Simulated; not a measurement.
# Zr5Pd4P4, r2SCAN: a self-consistent calculation at fixed positions

Program: an electronic-structure code (development build), plane waves with its own PAW datasets. The cell is disordered. It was generated, and needn't be a real material.

## Input

Lengths are in Å, energies in eV and positions fractional. Keys for the starting density, mixing and convergence are left out.

```yaml
crystal:
  lattice:
    - [5.447163, -1.006292, 0.98663]
    - [0.404637, 5.602398, 0.041875]
    - [0.198604, -0.747985, 6.476527]
  atoms:
    - { symbol: Zr, position: [0.736576, 0.65761, 0.420261] }
    - { symbol: Zr, position: [0.954403, 0.208949, 0.91996] }
    - { symbol: Zr, position: [0.185634, 0.600183, 0.130788] }
    - { symbol: Zr, position: [0.607601, 0.487202, 0.823514] }
    - { symbol: Zr, position: [0.359859, 0.95369, 0.415234] }
    - { symbol: Pd, position: [0.841192, 0.187859, 0.3393] }
    - { symbol: Pd, position: [0.137251, 0.479029, 0.520011] }
    - { symbol: Pd, position: [0.629983, 0.028096, 0.697812] }
    - { symbol: Pd, position: [0.510092, 0.330902, 0.200807] }
    - { symbol: P, position: [0.43839, 0.972186, 0.032082] }
    - { symbol: P, position: [0.256211, 0.810364, 0.808593] }
    - { symbol: P, position: [0.977669, 0.855121, 0.665772] }
    - { symbol: P, position: [0.743886, 0.867963, 0.110946] }
kpoints:
  mp_grid: { grid: [4, 3, 3], shift: [0.5, 0.5, 0.5] }
magnetization:
  spin_polarized: false
scf:
  occupations: { method: methfessel_paxton, width: 0.017 }
  lower_state_search: "off"
hamiltonian:
  pseudopotentials: { kind: paw }
  xc: r2scan
basis:
  ecutwfc: 500
```

## Result

- Free energy: -51953.0834 eV per cell, -3996.3910 eV per atom (its zero depends on the PAW datasets)
- Energy extrapolated to zero smearing: -51953.0833 eV per cell
- Valence electrons: 152
- k-points at the start of the run: 18
- Spin: not polarised

Electrons near each atom are the smooth valence density's integral over a sphere (radii in Å: Zr 1.40, Pd 1.40, P 1.39). The spheres may overlap, only waves up to 11 Å⁻¹ are summed, and the values aren't ionic charges.

| Atom | Electrons |
|---|---|
| Zr 1 | 10.62 |
| Zr 2 | 10.47 |
| Zr 3 | 10.62 |
| Zr 4 | 10.31 |
| Zr 5 | 10.56 |
| Pd 6 | 17.78 |
| Pd 7 | 17.59 |
| Pd 8 | 18.22 |
| Pd 9 | 17.97 |
| P 10 | 6.01 |
| P 11 | 5.66 |
| P 12 | 5.76 |
| P 13 | 5.47 |

Long-wave Fourier components of the smooth valence density, as its integral over the cell times exp(-iG·r), in electrons:

| h k l | d, Å | Re | Im |
|---|---|---|---|
| 0 0 1 | 6.335 | -16.0 | -11.6 |
| 0 1 0 | 5.565 | -2.87 | -16.9 |
| 1 0 0 | 5.463 | -9.03 | 14.8 |
| 1 0 1 | 4.663 | -11.9 | -0.53 |
| 0 1 -1 | 4.365 | 10.6 | -15.3 |
| 1 -1 0 | 4.079 | -23.3 | 15.9 |
| 0 1 1 | 4.018 | -11.7 | 7.03 |
| 1 -1 1 | 3.839 | 3.39 | -10.4 |
| 1 0 -1 | 3.756 | -3.70 | -1.78 |
| 1 1 0 | 3.740 | 5.71 | 16.1 |
| 1 1 1 | 3.358 | 20.4 | -12.8 |
| 0 0 2 | 3.167 | -7.65 | 5.21 |
| 1 -1 -1 | 3.128 | 18.0 | -6.17 |
| 1 1 -1 | 3.099 | 14.2 | 9.03 |

This state isn't known to be the ground state.
